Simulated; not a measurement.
# Mo4Br16O4, PBE: a self-consistent calculation at fixed positions

Program: an electronic-structure code (development build), plane waves with its own PAW datasets. The cell is a slab in vacuum. It was generated, and needn't be a real material.

## Input

Lengths are in Å, energies in eV and positions fractional. Keys for the starting density, mixing and convergence are left out.

```yaml
crystal:
  lattice:
    - [7.759452, 0.0, 0.0]
    - [-1.565332, 7.331776, 0.0]
    - [0.0, 0.0, 28.50074796]
  atoms:
    - { symbol: Mo, position: [0.261046, 0.176144, 0.31505128] }
    - { symbol: Mo, position: [0.117341, 0.916305, 0.53805084] }
    - { symbol: Mo, position: [0.595394, 0.532389, 0.49693886] }
    - { symbol: Mo, position: [0.473589, 0.258596, 0.70176221] }
    - { symbol: Br, position: [0.979588, 0.077822, 0.47831687] }
    - { symbol: Br, position: [0.893932, 0.834744, 0.69208465] }
    - { symbol: Br, position: [0.861935, 0.618386, 0.33262328] }
    - { symbol: Br, position: [0.716523, 0.351037, 0.55072748] }
    - { symbol: Br, position: [0.039311, 0.649397, 0.47644322] }
    - { symbol: Br, position: [0.900189, 0.37339, 0.69127196] }
    - { symbol: Br, position: [0.834404, 0.053468, 0.33262397] }
    - { symbol: Br, position: [0.708357, 0.792673, 0.55458726] }
    - { symbol: Br, position: [0.216304, 0.411598, 0.37087884] }
    - { symbol: Br, position: [0.096031, 0.140502, 0.59096094] }
    - { symbol: Br, position: [0.639115, 0.290826, 0.42984401] }
    - { symbol: Br, position: [0.524884, 0.020245, 0.64628442] }
    - { symbol: Br, position: [0.244424, 0.968751, 0.36622831] }
    - { symbol: Br, position: [0.12032, 0.678943, 0.58742486] }
    - { symbol: Br, position: [0.619571, 0.734824, 0.44227033] }
    - { symbol: Br, position: [0.476286, 0.460675, 0.65243894] }
    - { symbol: O, position: [0.475518, 0.278693, 0.29823779] }
    - { symbol: O, position: [0.342038, 0.963414, 0.512415] }
    - { symbol: O, position: [0.491369, 0.741075, 0.29950998] }
    - { symbol: O, position: [0.368219, 0.450311, 0.50991589] }
kpoints:
  mp_grid: { grid: [3, 3, 1], shift: [0.0, 0.5, 0.0] }
magnetization:
  spin_polarized: false
scf:
  occupations: { method: fermi_dirac, width: 0.129 }
  lower_state_search: "off"
hamiltonian:
  pseudopotentials: { kind: paw }
  xc: pbe
efield:
  axis: 3
  dipole_correction: true
basis:
  ecutwfc: 420
```

## Result

- Free energy: -66614.5136 eV per cell, -2775.6047 eV per atom (its zero depends on the PAW datasets)
- Energy extrapolated to zero smearing: -66613.7631 eV per cell
- Valence electrons: 192
- k-points at the start of the run: 5
- Spin: not polarised

Electrons near each atom are the smooth valence density's integral over a sphere (radii in Å: Mo 1.40, Br 1.40, O 0.95). The spheres may overlap, only waves up to 11 Å⁻¹ are summed, and the values aren't ionic charges.

| Atom | Electrons |
|---|---|
| Mo 1 | 13.19 |
| Mo 2 | 12.99 |
| Mo 3 | 13.17 |
| Mo 4 | 12.68 |
| Br 5 | 6.06 |
| Br 6 | 5.85 |
| Br 7 | 5.76 |
| Br 8 | 6.11 |
| Br 9 | 6.04 |
| Br 10 | 5.85 |
| Br 11 | 5.82 |
| Br 12 | 6.07 |
| Br 13 | 5.98 |
| Br 14 | 6.16 |
| Br 15 | 5.97 |
| Br 16 | 5.99 |
| Br 17 | 6.30 |
| Br 18 | 6.17 |
| Br 19 | 6.28 |
| Br 20 | 6.41 |
| O 21 | 5.56 |
| O 22 | 5.47 |
| O 23 | 5.13 |
| O 24 | 5.54 |

Long-wave Fourier components of the smooth valence density, as its integral over the cell times exp(-iG·r), in electrons:

| h k l | d, Å | Re | Im |
|---|---|---|---|
| 0 0 1 | 28.501 | -133 | -0.69 |
| 0 0 2 | 14.250 | 23.9 | -2.18 |
| 0 0 3 | 9.500 | 22.2 | 10.5 |
| 1 0 0 | 7.588 | -15.8 | -7.66 |
| 1 0 1 | 7.333 | -5.76 | 4.62 |
| 1 0 -1 | 7.333 | 16.5 | 3.93 |
| 0 1 0 | 7.332 | 2.05 | -12.0 |
| 0 0 4 | 7.125 | 16.8 | -19.8 |
| 0 1 1 | 7.101 | 1.01 | -5.80 |
| 0 1 -1 | 7.101 | -0.66 | 0.84 |
| 1 0 2 | 6.698 | 16.2 | 1.91 |
| 1 0 -2 | 6.698 | 5.03 | 3.76 |
| 0 1 2 | 6.519 | -1.53 | 25.5 |
| 0 1 -2 | 6.519 | -8.50 | 27.5 |

This state isn't known to be the ground state.
